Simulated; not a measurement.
# LiIn3, PBE: a self-consistent calculation at fixed positions

Program: an electronic-structure code (development build), plane waves with its own PAW datasets. The cell is a known structure type with other elements put in, then strained and with its atoms displaced. It was generated, and needn't be a real material.

## Input

Lengths are in Å, energies in eV and positions fractional. Keys for the starting density, mixing and convergence are left out.

```yaml
crystal:
  lattice:
    - [4.483084, -0.005644, -0.023939]
    - [-0.005644, 4.471575, -0.003925]
    - [-0.023939, -0.003925, 4.462003]
  atoms:
    - { symbol: Li, position: [0.992002, 0.991491, 7.8e-05] }
    - { symbol: In, position: [0.019073, 0.492575, 0.497058] }
    - { symbol: In, position: [0.468339, 0.925378, 0.507443] }
    - { symbol: In, position: [0.515699, 0.466843, 0.962397] }
kpoints:
  mp_grid: { grid: [4, 4, 4], shift: [0.5, 0.5, 0.5] }
magnetization:
  spin_polarized: false
scf:
  occupations: { method: fermi_dirac }
  lower_state_search: "off"
hamiltonian:
  pseudopotentials: { kind: paw }
  xc: pbe
basis:
  ecutwfc: 420
```

## Result

- Free energy: -16998.6484 eV per cell, -4249.6621 eV per atom (its zero depends on the PAW datasets)
- Energy extrapolated to zero smearing: -16998.6234 eV per cell
- Valence electrons: 42
- k-points at the start of the run: 32
- Spin: not polarised

Electrons near each atom are the smooth valence density's integral over a sphere (radii in Å: Li 1.40, In 1.40). The spheres may overlap, only waves up to 11 Å⁻¹ are summed, and the values aren't ionic charges.

| Atom | Electrons |
|---|---|
| Li 1 | 2.56 |
| In 2 | 11.49 |
| In 3 | 11.49 |
| In 4 | 11.47 |

Long-wave Fourier components of the smooth valence density, as its integral over the cell times exp(-iG·r), in electrons:

| h k l | d, Å | Re | Im |
|---|---|---|---|
| 1 0 0 | 4.483 | -7.49 | -2.05 |
| 0 1 0 | 4.472 | -8.49 | 2.07 |
| 0 0 1 | 4.462 | -7.91 | 2.58 |
| 1 0 -1 | 3.179 | -5.78 | 5.73 |
| 1 -1 0 | 3.170 | -6.02 | 1.02 |
| 1 1 0 | 3.162 | -4.35 | -3.25 |
| 0 1 -1 | 3.161 | -5.00 | -3.36 |
| 0 1 1 | 3.156 | -4.58 | -6.01 |
| 1 0 1 | 3.146 | -5.98 | 1.00 |
| 1 -1 -1 | 2.592 | 20.0 | -6.02 |
| 1 1 -1 | 2.591 | 19.5 | 3.02 |
| 1 -1 1 | 2.576 | 20.7 | -3.43 |
| 1 1 1 | 2.569 | 19.4 | 5.76 |
| 2 0 0 | 2.241 | 17.4 | -0.09 |

This state isn't known to be the ground state.
